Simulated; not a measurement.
# Cl8SbI3, PBE: a self-consistent calculation at fixed positions

Program: an electronic-structure code (development build), plane waves with its own PAW datasets. The cell is a slab in vacuum. It was generated, and needn't be a real material.

## Input

Lengths are in Å, energies in eV and positions fractional. Keys for the starting density, mixing and convergence are left out.

```yaml
crystal:
  lattice:
    - [9.413014, 0.0, 0.0]
    - [0.230282, -7.646844, 0.0]
    - [0.0, 0.0, 15.842661]
  atoms:
    - { symbol: Cl, position: [0.799234, 0.932547, 0.028128] }
    - { symbol: Cl, position: [0.531115, 0.176885, 0.204995] }
    - { symbol: Cl, position: [0.963825, 0.562232, 0.134046] }
    - { symbol: Cl, position: [0.363383, 0.557974, 0.096114] }
    - { symbol: Cl, position: [0.674598, 0.555504, 0.255224] }
    - { symbol: Cl, position: [0.150647, 0.712993, 0.30807] }
    - { symbol: Sb, position: [0.896574, 0.63658, 0.286509] }
    - { symbol: I, position: [0.187154, 0.044628, 0.110188] }
    - { symbol: I, position: [0.884421, 0.208422, 0.076549] }
    - { symbol: I, position: [0.461607, 0.91425, 0.149938] }
    - { symbol: Cl, position: [0.980395, 0.343783, 0.311203] }
    - { symbol: Cl, position: [0.836075, 0.910095, 0.267402] }
kpoints:
  mp_grid: { grid: [2, 3, 1], shift: [0.5, 0.5, 0.0] }
magnetization:
  spin_polarized: false
scf:
  occupations: { method: fermi_dirac }
  lower_state_search: "off"
hamiltonian:
  pseudopotentials: { kind: paw }
  xc: pbe
basis:
  ecutwfc: 420
```

## Result

- Free energy: -37661.5991 eV per cell, -3138.4666 eV per atom (its zero depends on the PAW datasets)
- Energy extrapolated to zero smearing: -37661.5089 eV per cell
- Valence electrons: 122
- k-points at the start of the run: 3
- Spin: not polarised

Electrons near each atom are the smooth valence density's integral over a sphere (radii in Å: Cl 1.28, Sb 1.40, I 1.40). The spheres may overlap, only waves up to 11 Å⁻¹ are summed, and the values aren't ionic charges.

| Atom | Electrons |
|---|---|
| Cl 1 | 6.13 |
| Cl 2 | 6.20 |
| Cl 3 | 6.13 |
| Cl 4 | 6.02 |
| Cl 5 | 6.25 |
| Cl 6 | 6.12 |
| Sb 7 | 13.27 |
| I 8 | 14.96 |
| I 9 | 14.92 |
| I 10 | 14.97 |
| Cl 11 | 6.17 |
| Cl 12 | 6.30 |

Long-wave Fourier components of the smooth valence density, as the integral over the cell of the density times exp(-iG·r), in electrons:

| h k l | d, Å | Re | Im |
|---|---|---|---|
| 0 0 1 | 15.843 | 46.8 | -88.9 |
| 1 0 0 | 9.409 | 21.9 | 11.0 |
| 1 0 1 | 8.090 | 8.37 | -15.7 |
| 1 0 -1 | 8.090 | -7.45 | 11.9 |
| 0 0 2 | 7.921 | -24.7 | -44.1 |
| 0 1 0 | 7.647 | 14.3 | 6.84 |
| 0 1 1 | 6.887 | 33.9 | -14.0 |
| 0 1 -1 | 6.887 | 12.3 | -5.95 |
| 1 0 2 | 6.060 | -11.1 | 3.29 |
| 1 0 -2 | 6.060 | 11.0 | -18.0 |
| 1 1 0 | 6.024 | -9.56 | -15.3 |
| 1 -1 0 | 5.849 | -14.1 | -3.83 |
| 1 1 1 | 5.630 | -2.74 | 0.23 |
| 1 1 -1 | 5.630 | 17.9 | -28.6 |

This state isn't known to be the ground state.
